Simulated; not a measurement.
# Y2O2Cl2, PBE: a self-consistent calculation at fixed positions

Program: an electronic-structure code (development build), plane waves with its own PAW datasets. The cell is strained, with displaced atoms. It was generated, and needn't be a real material.

## Input

Lengths are in Å, energies in eV and positions fractional. Keys for the starting density, mixing and convergence are left out.

```yaml
crystal:
  lattice:
    - [3.975204, 0.044852, 0.098179]
    - [0.044852, 4.032664, 0.000165]
    - [0.165946, 0.000279, 6.809117]
  atoms:
    - { symbol: "Y", position: [0.984176, 0.505809, 0.180219] }
    - { symbol: "Y", position: [0.490755, 0.020383, 0.814761] }
    - { symbol: O, position: [0.98206, 0.997332, 0.994624] }
    - { symbol: O, position: [0.510701, 0.520435, 0.996904] }
    - { symbol: Cl, position: [0.998144, 0.49072, 0.650969] }
    - { symbol: Cl, position: [0.481557, 0.014891, 0.361358] }
kpoints:
  mp_grid: { grid: [5, 5, 3], shift: [0.0, 0.0, 0.0] }
magnetization:
  spin_polarized: false
scf:
  occupations: { method: fermi_dirac }
  lower_state_search: "off"
hamiltonian:
  pseudopotentials: { kind: paw }
  xc: pbe
basis:
  ecutwfc: 420
```

## Result

- Free energy: -11003.9740 eV per cell, -1833.9957 eV per atom (its zero depends on the PAW datasets)
- Energy extrapolated to zero smearing: -11003.9740 eV per cell
- Valence electrons: 48
- k-points at the start of the run: 38
- Spin: not polarised

Electrons near each atom are the smooth valence density's integral over a sphere (radii in Å: Y 1.40, O 0.95, Cl 1.28). The spheres may overlap, only waves up to 11 Å⁻¹ are summed, and the values aren't ionic charges.

| Atom | Electrons |
|---|---|
| Y 1 | 8.76 |
| Y 2 | 8.78 |
| O 3 | 5.67 |
| O 4 | 5.67 |
| Cl 5 | 6.25 |
| Cl 6 | 6.24 |

Long-wave Fourier components of the smooth valence density, as the integral over the cell of the density times exp(-iG·r), in electrons:

| h k l | d, Å | Re | Im |
|---|---|---|---|
| 0 0 1 | 6.803 | 11.6 | 0.73 |
| 0 1 0 | 4.032 | -0.02 | -0.62 |
| 1 0 0 | 3.971 | -0.02 | 0.72 |
| 1 0 1 | 3.505 | 0.81 | -2.97 |
| 0 1 -1 | 3.470 | -1.20 | -3.46 |
| 0 1 1 | 3.467 | 0.40 | 5.29 |
| 0 0 2 | 3.401 | 0.06 | 0.42 |
| 1 0 -1 | 3.358 | -0.05 | 5.41 |
| 1 1 0 | 2.861 | -7.72 | -0.56 |
| 1 -1 0 | 2.798 | -7.11 | -1.37 |
| 1 1 1 | 2.671 | 7.74 | -0.09 |
| 1 0 2 | 2.648 | 0.63 | -11.5 |
| 1 -1 1 | 2.620 | 7.74 | 0.37 |
| 1 1 -1 | 2.605 | 8.38 | -0.14 |

This state isn't known to be the ground state.
